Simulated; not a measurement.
# PdO6ReBa2, r2SCAN +U: a self-consistent calculation at fixed positions

Program: an electronic-structure code (development build), plane waves with its own PAW datasets. The cell is a known structure type with other elements put in, at an estimated volume. It was generated, and needn't be a real material.

## Input

Lengths are in Å, energies in eV and positions fractional. Keys for the starting density, mixing and convergence are left out.

```yaml
crystal:
  lattice:
    - [0.0, 4.05706091, 4.05706091]
    - [4.05706091, 0.0, 4.05706091]
    - [4.05706091, 4.05706091, 0.0]
  atoms:
    - { symbol: Pd, position: [0.5, 0.5, 0.5] }
    - { symbol: O, position: [0.75, 0.25, 0.25] }
    - { symbol: O, position: [0.25, 0.75, 0.25] }
    - { symbol: O, position: [0.25, 0.75, 0.75] }
    - { symbol: O, position: [0.75, 0.25, 0.75] }
    - { symbol: O, position: [0.25, 0.25, 0.75] }
    - { symbol: O, position: [0.75, 0.75, 0.25] }
    - { symbol: Re, position: [0.0, 0.0, 0.0] }
    - { symbol: Ba, position: [0.25, 0.25, 0.25] }
    - { symbol: Ba, position: [0.75, 0.75, 0.75] }
kpoints:
  mp_grid: { grid: [4, 4, 4], shift: [0.0, 0.0, 0.0] }
magnetization:
  spin_polarized: false
scf:
  occupations: { method: fermi_dirac }
  lower_state_search: "off"
hamiltonian:
  pseudopotentials: { kind: paw }
  xc: r2scan
  hubbard:
    projectors: all-electron-ortho-atomic
    sites:
      - { species: Pd, l: d, u_eff: 3.06 }
      - { species: Re, l: d, u_eff: 3.72 }
basis:
  ecutwfc: 500
```

## Result

- Free energy: -33204.1872 eV per cell, -3320.4187 eV per atom (its zero depends on the PAW datasets)
- Energy extrapolated to zero smearing: -33203.9949 eV per cell
- Valence electrons: 89
- k-points at the start of the run: 8
- Spin: not polarised

Electrons near each atom are the smooth valence density's integral over a sphere (radii in Å: Pd 1.40, O 0.95, Re 1.40, Ba 1.40). The spheres may overlap, only waves up to 11 Å⁻¹ are summed, and the values aren't ionic charges.

| Atom | Electrons |
|---|---|
| Pd 1 | 17.82 |
| O 2 | 5.71 |
| O 3 | 5.71 |
| O 4 | 5.71 |
| O 5 | 5.71 |
| O 6 | 5.71 |
| O 7 | 5.71 |
| Re 8 | 13.90 |
| Ba 9 | 7.39 |
| Ba 10 | 7.39 |

Eigenvalues of the Hubbard occupation matrices (for one spin):

- Pd 1 4d: 0.65 0.65 0.98 0.98 0.98
- Re 8 5d: 0.40 0.40 0.56 0.56 0.56

Long-wave Fourier components of the smooth valence density, as its integral over the cell times exp(-iG·r), in electrons:

| h k l | d, Å | Re | Im |
|---|---|---|---|
| 0 0 1 | 4.685 | -3.48 | 0.00 |
| 0 1 0 | 4.685 | -3.48 | 0.00 |
| 1 0 0 | 4.685 | -3.48 | 0.00 |
| 1 1 1 | 4.685 | -3.48 | 0.00 |
| 0 1 1 | 4.057 | 23.9 | 0.00 |
| 1 0 1 | 4.057 | 23.9 | 0.00 |
| 1 1 0 | 4.057 | 23.9 | 0.00 |
| 1 2 1 | 2.869 | 16.3 | 0.00 |
| 2 1 1 | 2.869 | 16.3 | 0.00 |
| 0 1 -1 | 2.869 | 16.3 | 0.00 |
| 1 0 -1 | 2.869 | 16.3 | 0.00 |
| 1 1 2 | 2.869 | 16.3 | 0.00 |
| 1 -1 0 | 2.869 | 16.3 | 0.00 |
| 0 1 2 | 2.446 | -3.31 | 0.00 |

A later search on this cell and these settings reached a state 25 meV per atom lower, so the state above isn't the ground state.
